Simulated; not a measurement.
# Au4Be4, PBE with spin-orbit coupling: a self-consistent calculation at fixed positions

Program: an electronic-structure code (development build), plane waves with its own PAW datasets. The cell matches entry 1510595 of the Crystallography Open Database, at 1.035 times its volume per atom.

## Input

Lengths are in Å, energies in eV and positions fractional. Keys for the starting density, mixing and convergence are left out.

```yaml
crystal:
  lattice:
    - [4.72142, 0.0, 0.0]
    - [0.0, 4.72142, 0.0]
    - [0.0, 0.0, 4.72142]
  atoms:
    - { symbol: Au, position: [0.15, 0.15, 0.15] }
    - { symbol: Au, position: [0.35, 0.85, 0.65] }
    - { symbol: Au, position: [0.65, 0.35, 0.85] }
    - { symbol: Au, position: [0.85, 0.65, 0.35] }
    - { symbol: Be, position: [0.844, 0.844, 0.844] }
    - { symbol: Be, position: [0.656, 0.156, 0.344] }
    - { symbol: Be, position: [0.344, 0.656, 0.156] }
    - { symbol: Be, position: [0.156, 0.344, 0.656] }
kpoints:
  mp_grid: { grid: [4, 4, 4], shift: [0.0, 0.0, 0.0] }
magnetization:
  noncollinear: true
  spin_orbit: true
scf:
  occupations: { method: methfessel_paxton, width: 0.1249 }
hamiltonian:
  pseudopotentials: { kind: paw_fr }
  xc: pbe
basis:
  ecutwfc: 420
```

## Result

- Free energy: -53119.6777 eV per cell, -6639.9597 eV per atom (its zero depends on the PAW datasets)
- Energy extrapolated to zero smearing: -53119.6760 eV per cell
- Valence electrons: 84
- k-points at the start of the run: 11
- Spin: spinor wavefunctions, with every site's spin moment under 0.01 μB

Electrons near each atom are the smooth valence density's integral over a sphere (radii in Å: Au 1.40, Be 1.31). The spheres may overlap, only waves up to 11 Å⁻¹ are summed, and the values aren't ionic charges.

| Atom | Electrons |
|---|---|
| Au 1 | 18.02 |
| Au 2 | 18.02 |
| Au 3 | 18.02 |
| Au 4 | 18.02 |
| Be 5 | 1.93 |
| Be 6 | 1.93 |
| Be 7 | 1.93 |
| Be 8 | 1.93 |

Long-wave Fourier components of the smooth valence density, as its integral over the cell times exp(-iG·r), in electrons:

| h k l | d, Å | Re | Im |
|---|---|---|---|
| 0 1 1 | 3.338 | 0.00 | -22.9 |
| 0 1 -1 | 3.338 | 0.00 | -22.9 |
| 1 0 1 | 3.338 | 0.00 | -22.9 |
| 1 0 -1 | 3.338 | 0.00 | 22.9 |
| 1 1 0 | 3.338 | 0.00 | -22.9 |
| 1 -1 0 | 3.338 | 0.00 | -22.9 |
| 1 1 1 | 2.726 | 8.89 | 21.7 |
| 1 1 -1 | 2.726 | 8.89 | -21.7 |
| 1 -1 1 | 2.726 | 8.89 | -21.7 |
| 1 -1 -1 | 2.726 | 8.89 | 21.7 |
| 0 0 2 | 2.361 | -11.4 | 0.00 |
| 0 2 0 | 2.361 | -11.4 | 0.00 |
| 2 0 0 | 2.361 | -11.4 | 0.00 |
| 0 1 2 | 2.111 | 0.00 | -17.0 |

This state isn't known to be the ground state.
